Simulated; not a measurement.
# Ta4O5FK, PBE: a self-consistent calculation at fixed positions

Program: an electronic-structure code (development build), plane waves with its own PAW datasets. The cell is a known structure type with other elements put in, then strained and with its atoms displaced. It was generated, and needn't be a real material.

## Input

Lengths are in Å, energies in eV and positions fractional. Keys for the starting density, mixing and convergence are left out.

```yaml
crystal:
  lattice:
    - [4.0793, -0.000308, -0.000297]
    - [-0.000308, 4.08102, 0.00072]
    - [-0.000599, 0.001452, 8.224384]
  atoms:
    - { symbol: Ta, position: [0.514894, 0.998112, 0.994393] }
    - { symbol: Ta, position: [0.019243, 0.511976, 0.023617] }
    - { symbol: O, position: [0.995787, 0.980551, 0.00821] }
    - { symbol: Ta, position: [0.506918, 0.546117, 0.228265] }
    - { symbol: Ta, position: [0.48486, 0.48573, 0.762729] }
    - { symbol: F, position: [0.484741, 0.502474, 0.483706] }
    - { symbol: O, position: [0.99964, 0.481037, 0.272482] }
    - { symbol: O, position: [0.506562, 0.990259, 0.261898] }
    - { symbol: O, position: [0.00972, 0.525409, 0.747894] }
    - { symbol: O, position: [0.484062, 0.003474, 0.744556] }
    - { symbol: K, position: [0.000288, 0.010327, 0.51011] }
kpoints:
  mp_grid: { grid: [5, 5, 3], shift: [0.5, 0.5, 0.5] }
magnetization:
  spin_polarized: false
scf:
  occupations: { method: fermi_dirac }
  lower_state_search: "off"
hamiltonian:
  pseudopotentials: { kind: paw }
  xc: pbe
basis:
  ecutwfc: 420
```

## Result

- Free energy: -44920.6184 eV per cell, -4083.6926 eV per atom (its zero depends on the PAW datasets)
- Energy extrapolated to zero smearing: -44920.5834 eV per cell
- Valence electrons: 98
- k-points at the start of the run: 38
- Spin: not polarised

Electrons near each atom are the smooth valence density's integral over a sphere (radii in Å: Ta 1.40, O 0.95, F 0.96, K 1.40). The spheres may overlap, only waves up to 11 Å⁻¹ are summed, and the values aren't ionic charges.

| Atom | Electrons |
|---|---|
| Ta 1 | 11.95 |
| Ta 2 | 12.00 |
| O 3 | 5.93 |
| Ta 4 | 12.03 |
| Ta 5 | 11.70 |
| F 6 | 6.74 |
| O 7 | 5.78 |
| O 8 | 5.82 |
| O 9 | 5.77 |
| O 10 | 5.82 |
| K 11 | 7.88 |

Long-wave Fourier components of the smooth valence density, as its integral over the cell times exp(-iG·r), in electrons:

| h k l | d, Å | Re | Im |
|---|---|---|---|
| 0 0 1 | 8.224 | 15.3 | -1.68 |
| 0 0 2 | 4.112 | -2.44 | -1.29 |
| 0 1 0 | 4.081 | -11.9 | 3.23 |
| 1 0 0 | 4.079 | -12.2 | -1.78 |
| 0 1 1 | 3.656 | 5.27 | 3.83 |
| 0 1 -1 | 3.655 | 0.92 | 0.04 |
| 1 0 -1 | 3.655 | 0.47 | 1.16 |
| 1 0 1 | 3.654 | 4.29 | -0.18 |
| 0 1 2 | 2.897 | 16.4 | -0.64 |
| 1 0 -2 | 2.896 | 15.6 | 3.32 |
| 0 1 -2 | 2.896 | 14.6 | -0.76 |
| 1 0 2 | 2.896 | 15.5 | -2.66 |
| 1 -1 0 | 2.885 | -2.88 | 3.04 |
| 1 1 0 | 2.885 | -3.02 | 1.58 |

This state isn't known to be the ground state.
